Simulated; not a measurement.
# Ge2Au2Y2, r2SCAN: a self-consistent calculation at fixed positions

Program: an electronic-structure code (development build), plane waves with its own PAW datasets. The cell is strained, with displaced atoms. It was generated, and needn't be a real material.

## Input

Lengths are in Å, energies in eV and positions fractional. Keys for the starting density, mixing and convergence are left out.

```yaml
crystal:
  lattice:
    - [2.162738, 3.793754, -0.063382]
    - [-2.215321, 3.824113, -0.015038]
    - [-0.08012, -0.075035, 7.455998]
  atoms:
    - { symbol: Ge, position: [0.315107, 0.341315, 0.813361] }
    - { symbol: Ge, position: [0.66613, 0.618484, 0.361256] }
    - { symbol: Au, position: [0.339376, 0.326738, 0.271365] }
    - { symbol: Au, position: [0.655087, 0.657069, 0.720322] }
    - { symbol: "Y", position: [0.030277, 0.987578, 0.02082] }
    - { symbol: "Y", position: [0.963038, 0.968739, 0.521654] }
kpoints:
  mp_grid: { grid: [5, 5, 3], shift: [0.5, 0.0, 0.0] }
magnetization:
  spin_polarized: false
scf:
  occupations: { method: fermi_dirac, width: 0.025 }
  lower_state_search: "off"
hamiltonian:
  pseudopotentials: { kind: paw }
  xc: r2scan
basis:
  ecutwfc: 500
```

## Result

- Free energy: -42657.0746 eV per cell, -7109.5124 eV per atom (its zero depends on the PAW datasets)
- Energy extrapolated to zero smearing: -42657.0733 eV per cell
- Valence electrons: 88
- k-points at the start of the run: 38
- Spin: not polarised

Electrons near each atom are the smooth valence density's integral over a sphere (radii in Å: Ge 1.40, Au 1.40, Y 1.40). The spheres may overlap, only waves up to 11 Å⁻¹ are summed, and the values aren't ionic charges.

| Atom | Electrons |
|---|---|
| Ge 1 | 13.15 |
| Ge 2 | 13.31 |
| Au 3 | 18.05 |
| Au 4 | 18.12 |
| Y 5 | 8.75 |
| Y 6 | 8.98 |

Long-wave Fourier components of the smooth valence density, as the integral over the cell of the density times exp(-iG·r), in electrons:

| h k l | d, Å | Re | Im |
|---|---|---|---|
| 0 0 1 | 7.454 | -8.94 | 1.95 |
| 0 1 0 | 3.818 | -15.1 | -0.71 |
| 1 1 0 | 3.808 | -8.25 | -0.35 |
| 1 0 0 | 3.772 | -12.2 | -0.59 |
| 0 0 2 | 3.727 | -23.0 | 13.7 |
| 1 1 -1 | 3.420 | -5.38 | 9.54 |
| 0 1 1 | 3.411 | -3.86 | -9.55 |
| 1 0 -1 | 3.406 | 10.1 | -12.5 |
| 0 1 -1 | 3.386 | 13.5 | -8.73 |
| 1 1 1 | 3.363 | 8.09 | 5.48 |
| 1 0 1 | 3.327 | -1.97 | -12.5 |
| 1 1 -2 | 2.691 | 23.3 | 5.67 |
| 1 0 -2 | 2.691 | 19.0 | 13.9 |
| 0 1 2 | 2.679 | 28.6 | -5.41 |

This state isn't known to be the ground state.
